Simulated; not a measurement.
# Cl2H2C2, a composed functional: a self-consistent calculation at fixed positions

Program: an electronic-structure code (development build), plane waves with its own PAW datasets. The cell is a known structure type with other elements put in, then strained and with its atoms displaced. It was generated, and needn't be a real material.

## Input

Lengths are in Å, energies in eV and positions fractional. Keys for the starting density, mixing and convergence are left out.

```yaml
crystal:
  lattice:
    - [3.470332, 0.070628, 0.010144]
    - [0.070628, 3.37546, 0.042331]
    - [0.018042, 0.07529, 5.902728]
  atoms:
    - { symbol: Cl, position: [0.27478, 0.261305, 0.647458] }
    - { symbol: Cl, position: [0.744535, 0.737436, 0.338261] }
    - { symbol: H, position: [0.682813, 0.254447, 0.002156] }
    - { symbol: H, position: [0.274025, 0.757996, 0.996887] }
    - { symbol: C, position: [0.208538, 0.226378, 0.198545] }
    - { symbol: C, position: [0.73284, 0.72446, 0.783216] }
kpoints:
  mp_grid: { grid: [5, 5, 3], shift: [0.5, 0.0, 0.0] }
magnetization:
  spin_polarized: false
scf:
  occupations: { method: gaussian, width: 0.0905 }
  lower_state_search: "off"
hamiltonian:
  pseudopotentials: { kind: paw }
  xc: { exchange: r2scan, correlation: pbesol }
basis:
  ecutwfc: 500
```

## Result

- Free energy: -2695.3685 eV per cell, -449.2281 eV per atom (its zero depends on the PAW datasets)
- Energy extrapolated to zero smearing: -2695.3642 eV per cell
- Valence electrons: 24
- k-points at the start of the run: 38
- Spin: not polarised

Electrons near each atom are the smooth valence density's integral over a sphere (radii in Å: Cl 1.28, H 0.66, C 1.06). The spheres may overlap, only waves up to 11 Å⁻¹ are summed, and the values aren't ionic charges.

| Atom | Electrons |
|---|---|
| Cl 1 | 6.10 |
| Cl 2 | 6.11 |
| H 3 | 0.47 |
| H 4 | 0.48 |
| C 5 | 2.90 |
| C 6 | 2.89 |

Long-wave Fourier components of the smooth valence density, as its integral over the cell times exp(-iG·r), in electrons:

| h k l | d, Å | Re | Im |
|---|---|---|---|
| 0 0 1 | 5.901 | -3.06 | -0.20 |
| 1 0 0 | 3.468 | -0.79 | 0.05 |
| 0 1 0 | 3.373 | -0.60 | -0.01 |
| 1 0 1 | 2.997 | 1.98 | -1.04 |
| 1 0 -1 | 2.983 | -1.65 | 0.98 |
| 0 1 1 | 2.960 | 2.07 | -0.51 |
| 0 0 2 | 2.951 | -4.62 | -0.59 |
| 0 1 -1 | 2.897 | -1.36 | 0.55 |
| 1 1 0 | 2.469 | -6.85 | -0.66 |
| 1 -1 0 | 2.370 | 6.53 | -0.37 |
| 1 1 1 | 2.296 | 1.77 | -0.37 |
| 1 1 -1 | 2.260 | 3.12 | -0.43 |
| 1 0 2 | 2.253 | -5.17 | -0.54 |
| 0 1 2 | 2.249 | -4.78 | -0.68 |

This state isn't known to be the ground state.
